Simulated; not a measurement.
# RhF6Zn, PBEsol with spin-orbit coupling: a self-consistent calculation at fixed positions

Program: an electronic-structure code (development build), plane waves with its own PAW datasets. The cell is a known structure type with other elements put in, at an estimated volume. It was generated, and needn't be a real material.

## Input

Lengths are in Å, energies in eV and positions fractional. Keys for the starting density, mixing and convergence are left out.

```yaml
crystal:
  lattice:
    - [2.465764, 4.270822, 0.0]
    - [-2.465764, 4.270822, 0.0]
    - [0.0, -2.847215, 4.561832]
  atoms:
    - { symbol: Rh, position: [0.0, 0.0, 0.0], spin: 1, spin_axis: [0.0, -0.52947, 0.84833] }
    - { symbol: F, position: [0.234, 0.644, 0.745] }
    - { symbol: F, position: [0.867, 0.234, 0.745] }
    - { symbol: F, position: [0.644, 0.867, 0.745] }
    - { symbol: F, position: [0.766, 0.356, 0.255] }
    - { symbol: F, position: [0.133, 0.766, 0.255] }
    - { symbol: F, position: [0.356, 0.133, 0.255] }
    - { symbol: Zn, position: [0.5, 0.5, 0.5] }
kpoints:
  mp_grid: { grid: [5, 5, 4], shift: [0.0, 0.0, 0.0] }
magnetization:
  noncollinear: true
  spin_orbit: true
scf:
  occupations: { method: fermi_dirac }
hamiltonian:
  pseudopotentials: { kind: paw_fr }
  xc: pbesol
basis:
  ecutwfc: 420
```

## Result

- Free energy: -14421.4426 eV per cell, -1802.6803 eV per atom (its zero depends on the PAW datasets)
- Energy extrapolated to zero smearing: -14421.3574 eV per cell
- Valence electrons: 71
- k-points at the start of the run: 51
- Spin: spinor wavefunctions
- Total spin moment of the cell: about (0.1, 0.4, 0.7) μB

Electrons near each atom are the smooth valence density's integral over a sphere (radii in Å: Rh 1.40, F 0.96, Zn 1.40). The spheres may overlap, only waves up to 11 Å⁻¹ are summed, and the values aren't ionic charges. The spin moments are the program's own, under a smooth weight round each atom that overlaps its neighbours', so an atom can show some of a neighbour's spin and they needn't add up to the total.

| Atom | Electrons | Spin moment (x, y, z), μB |
|---|---|---|
| Rh 1 | 17.43 | 0.09, 0.24, 0.44 |
| F 2 | 6.75 | 0.02, 0.04, 0.07 |
| F 3 | 6.75 | 0.01, 0.04, 0.07 |
| F 4 | 6.75 | 0.01, 0.04, 0.07 |
| F 5 | 6.75 | 0.02, 0.04, 0.07 |
| F 6 | 6.75 | 0.01, 0.04, 0.07 |
| F 7 | 6.75 | 0.01, 0.04, 0.07 |
| Zn 8 | 12.16 | 0.00, 0.01, 0.02 |

Long-wave Fourier components of the smooth valence density, as its integral over the cell times exp(-iG·r), in electrons:

| h k l | d, Å | Re | Im |
|---|---|---|---|
| 0 0 1 | 4.562 | 2.26 | 0.00 |
| 0 1 0 | 4.077 | 5.01 | 0.00 |
| 1 0 0 | 4.077 | 5.01 | 0.00 |
| 1 1 -1 | 4.077 | 5.01 | 0.00 |
| 0 1 -1 | 3.623 | 27.1 | 0.00 |
| 1 0 -1 | 3.623 | 27.1 | 0.00 |
| 1 1 0 | 3.623 | 27.1 | 0.00 |
| 0 1 1 | 2.670 | 11.8 | 0.00 |
| 1 0 1 | 2.670 | 11.8 | 0.00 |
| 1 1 -2 | 2.670 | 11.8 | 0.00 |
| 1 -1 0 | 2.466 | 3.29 | 0.00 |
| 1 2 -1 | 2.466 | 3.29 | 0.00 |
| 2 1 -1 | 2.466 | 3.29 | 0.00 |
| 0 1 -2 | 2.304 | -0.77 | 0.00 |

This state isn't known to be the ground state.
